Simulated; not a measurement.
# YbP2Ni2, PBE: a self-consistent calculation at fixed positions

Program: an electronic-structure code (development build), plane waves with its own PAW datasets. The cell is a slab in vacuum. It was generated, and needn't be a real material.

## Input

Lengths are in Å, energies in eV and positions fractional. Keys for the starting density, mixing and convergence are left out.

```yaml
crystal:
  lattice:
    - [3.908393, 0.0, 0.0]
    - [0.064869, 3.867679, 0.0]
    - [0.0, 0.0, 16.766994]
  atoms:
    - { symbol: Yb, position: [0.475833, 0.439179, 0.244507] }
    - { symbol: P, position: [0.45121, 0.436101, 0.043169] }
    - { symbol: P, position: [0.964971, 0.908461, 0.17039] }
    - { symbol: Ni, position: [0.963739, 0.397469, 0.116847] }
    - { symbol: Ni, position: [0.464998, 0.877651, 0.10652] }
kpoints:
  mp_grid: { grid: [5, 5, 1], shift: [0.0, 0.5, 0.0] }
magnetization:
  spin_polarized: false
scf:
  occupations: { method: fermi_dirac }
  lower_state_search: "off"
hamiltonian:
  pseudopotentials: { kind: paw }
  xc: pbe
basis:
  ecutwfc: 420
```

## Result

- Free energy: -26987.3740 eV per cell, -5397.4748 eV per atom (its zero depends on the PAW datasets)
- Energy extrapolated to zero smearing: -26987.2578 eV per cell
- Valence electrons: 70
- k-points at the start of the run: 13
- Spin: not polarised

Electrons near each atom are the smooth valence density's integral over a sphere (radii in Å: Yb 1.40, P 1.39, Ni 1.38). The spheres may overlap, only waves up to 11 Å⁻¹ are summed, and the values aren't ionic charges.

| Atom | Electrons |
|---|---|
| Yb 1 | 22.05 |
| P 2 | 4.79 |
| P 3 | 5.18 |
| Ni 4 | 18.27 |
| Ni 5 | 18.29 |

Long-wave Fourier components of the smooth valence density, as its integral over the cell times exp(-iG·r), in electrons:

| h k l | d, Å | Re | Im |
|---|---|---|---|
| 0 0 1 | 16.767 | 35.0 | -52.1 |
| 0 0 2 | 8.383 | -15.3 | -41.6 |
| 0 0 3 | 5.589 | -20.2 | -9.64 |
| 0 0 4 | 4.192 | -9.57 | -7.04 |
| 1 0 0 | 3.908 | -18.3 | -2.91 |
| 0 1 0 | 3.868 | -18.6 | -5.00 |
| 1 0 1 | 3.806 | -4.71 | 15.2 |
| 1 0 -1 | 3.806 | -0.22 | -16.5 |
| 0 1 1 | 3.769 | -7.71 | 18.1 |
| 0 1 -1 | 3.769 | 3.07 | -16.1 |
| 1 0 2 | 3.542 | 12.7 | 1.64 |
| 1 0 -2 | 3.542 | 12.6 | 1.17 |
| 0 1 2 | 3.512 | 16.1 | 8.69 |
| 0 1 -2 | 3.512 | 13.6 | 4.46 |

This state isn't known to be the ground state.
